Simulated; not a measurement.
# NiCd15S16, PBE +U: a self-consistent calculation at fixed positions

Program: an electronic-structure code (development build), plane waves with its own PAW datasets. The cell is a crystal's, with a point defect. It was generated, and needn't be a real material.

## Input

Lengths are in Å, energies in eV and positions fractional. Keys for the starting density, mixing and convergence are left out.

```yaml
crystal:
  lattice:
    - [-5.79745716, 5.79745716, 5.79745716]
    - [5.79745716, -5.79745716, 5.79745716]
    - [5.79745716, 5.79745716, -5.79745716]
  atoms:
    - { symbol: Ni, position: [0.0, 0.0, 0.0], spin: 2.0 }
    - { symbol: Cd, position: [0.0, 0.25, 0.75] }
    - { symbol: Cd, position: [0.0, 0.5, 0.5] }
    - { symbol: Cd, position: [0.0, 0.75, 0.25] }
    - { symbol: Cd, position: [0.25, 0.0, 0.75] }
    - { symbol: Cd, position: [0.25, 0.25, 0.5] }
    - { symbol: Cd, position: [0.25, 0.5, 0.25] }
    - { symbol: Cd, position: [0.25, 0.75, 0.0] }
    - { symbol: Cd, position: [0.5, 0.0, 0.5] }
    - { symbol: Cd, position: [0.5, 0.25, 0.25] }
    - { symbol: Cd, position: [0.5, 0.5, 0.0] }
    - { symbol: Cd, position: [0.5, 0.75, 0.75] }
    - { symbol: Cd, position: [0.75, 0.0, 0.25] }
    - { symbol: Cd, position: [0.75, 0.25, 0.0] }
    - { symbol: Cd, position: [0.75, 0.5, 0.75] }
    - { symbol: Cd, position: [0.75, 0.75, 0.5] }
    - { symbol: S, position: [0.25, 0.25, 0.25] }
    - { symbol: S, position: [0.25, 0.5, 0.0] }
    - { symbol: S, position: [0.25, 0.75, 0.75] }
    - { symbol: S, position: [0.25, 0.0, 0.5] }
    - { symbol: S, position: [0.5, 0.25, 0.0] }
    - { symbol: S, position: [0.5, 0.5, 0.75] }
    - { symbol: S, position: [0.5, 0.75, 0.5] }
    - { symbol: S, position: [0.5, 0.0, 0.25] }
    - { symbol: S, position: [0.75, 0.25, 0.75] }
    - { symbol: S, position: [0.75, 0.5, 0.5] }
    - { symbol: S, position: [0.75, 0.75, 0.25] }
    - { symbol: S, position: [0.75, 0.0, 0.0] }
    - { symbol: S, position: [0.0, 0.25, 0.5] }
    - { symbol: S, position: [0.0, 0.5, 0.25] }
    - { symbol: S, position: [0.0, 0.75, 0.0] }
    - { symbol: S, position: [0.0, 0.0, 0.75] }
kpoints:
  mp_grid: { grid: [3, 3, 3], shift: [0.0, 0.0, 0.0] }
magnetization:
  spin_polarized: true
scf:
  occupations: { method: fermi_dirac, width: 0.0413 }
hamiltonian:
  pseudopotentials: { kind: paw }
  xc: pbe
  hubbard:
    projectors: all-electron-ortho-atomic
    sites: [{ species: Ni, l: d, u_eff: 6.99 }]
basis:
  ecutwfc: 420
```

## Result

- Free energy: -144106.6435 eV per cell, -4503.3326 eV per atom (its zero depends on the PAW datasets)
- Energy extrapolated to zero smearing: -144106.6435 eV per cell
- Valence electrons: 414
- k-points at the start of the run: 14 (the crystal's symmetry wasn't imposed)
- Spin: collinear

Electrons near each atom are the smooth valence density's integral over a sphere (radii in Å: Ni 1.38, Cd 1.40, S 1.32). The spheres may overlap, only waves up to 11 Å⁻¹ are summed, and the values aren't ionic charges. The spin moments are the program's own, from other spheres that don't overlap.

| Atom | Electrons | Spin moment, μB |
|---|---|---|
| Ni 1 | 16.89 | 1.78 |
| Cd 2 | 18.81 | 0.00 |
| Cd 3 | 18.81 | 0.00 |
| Cd 4 | 18.81 | 0.00 |
| Cd 5 | 18.81 | 0.00 |
| Cd 6 | 18.81 | 0.00 |
| Cd 7 | 18.81 | 0.00 |
| Cd 8 | 18.81 | 0.00 |
| Cd 9 | 18.81 | 0.00 |
| Cd 10 | 18.81 | 0.00 |
| Cd 11 | 18.81 | 0.00 |
| Cd 12 | 18.81 | 0.00 |
| Cd 13 | 18.81 | 0.00 |
| Cd 14 | 18.81 | 0.00 |
| Cd 15 | 18.81 | 0.00 |
| Cd 16 | 18.81 | 0.00 |
| S 17 | 5.39 | 0.00 |
| S 18 | 5.41 | 0.00 |
| S 19 | 5.41 | 0.00 |
| S 20 | 5.41 | 0.00 |
| S 21 | 5.41 | 0.00 |
| S 22 | 5.41 | 0.00 |
| S 23 | 5.41 | 0.00 |
| S 24 | 5.41 | 0.00 |
| S 25 | 5.41 | 0.00 |
| S 26 | 5.41 | 0.00 |
| S 27 | 5.41 | 0.00 |
| S 28 | 5.38 | 0.02 |
| S 29 | 5.41 | 0.00 |
| S 30 | 5.41 | 0.00 |
| S 31 | 5.38 | 0.02 |
| S 32 | 5.38 | 0.02 |

Eigenvalues of the Hubbard occupation matrices (spin up; spin down):

- Ni 1 3d: 1.00 1.00 1.00 1.00 1.00; 0.10 0.10 1.00 1.00 1.00

Long-wave Fourier components of the smooth valence density, as its integral over the cell times exp(-iG·r), in electrons:

| h k l | d, Å | Re | Im |
|---|---|---|---|
| 0 0 1 | 8.199 | -1.64 | 0.01 |
| 0 1 0 | 8.199 | -1.64 | 0.01 |
| 0 1 -1 | 8.199 | -1.63 | 0.00 |
| 1 0 0 | 8.199 | -1.64 | 0.01 |
| 1 0 -1 | 8.199 | -1.63 | 0.00 |
| 1 -1 0 | 8.199 | -1.63 | 0.00 |
| 1 1 -1 | 5.798 | -1.31 | 0.01 |
| 1 -1 1 | 5.798 | -1.31 | 0.01 |
| 1 -1 -1 | 5.798 | -1.31 | -0.01 |
| 0 1 1 | 4.734 | -1.05 | 0.01 |
| 0 1 -2 | 4.734 | -1.04 | -0.02 |
| 0 2 -1 | 4.734 | -1.04 | 0.02 |
| 1 0 1 | 4.734 | -1.05 | 0.01 |
| 1 0 -2 | 4.734 | -1.04 | -0.02 |

This state isn't known to be the ground state.
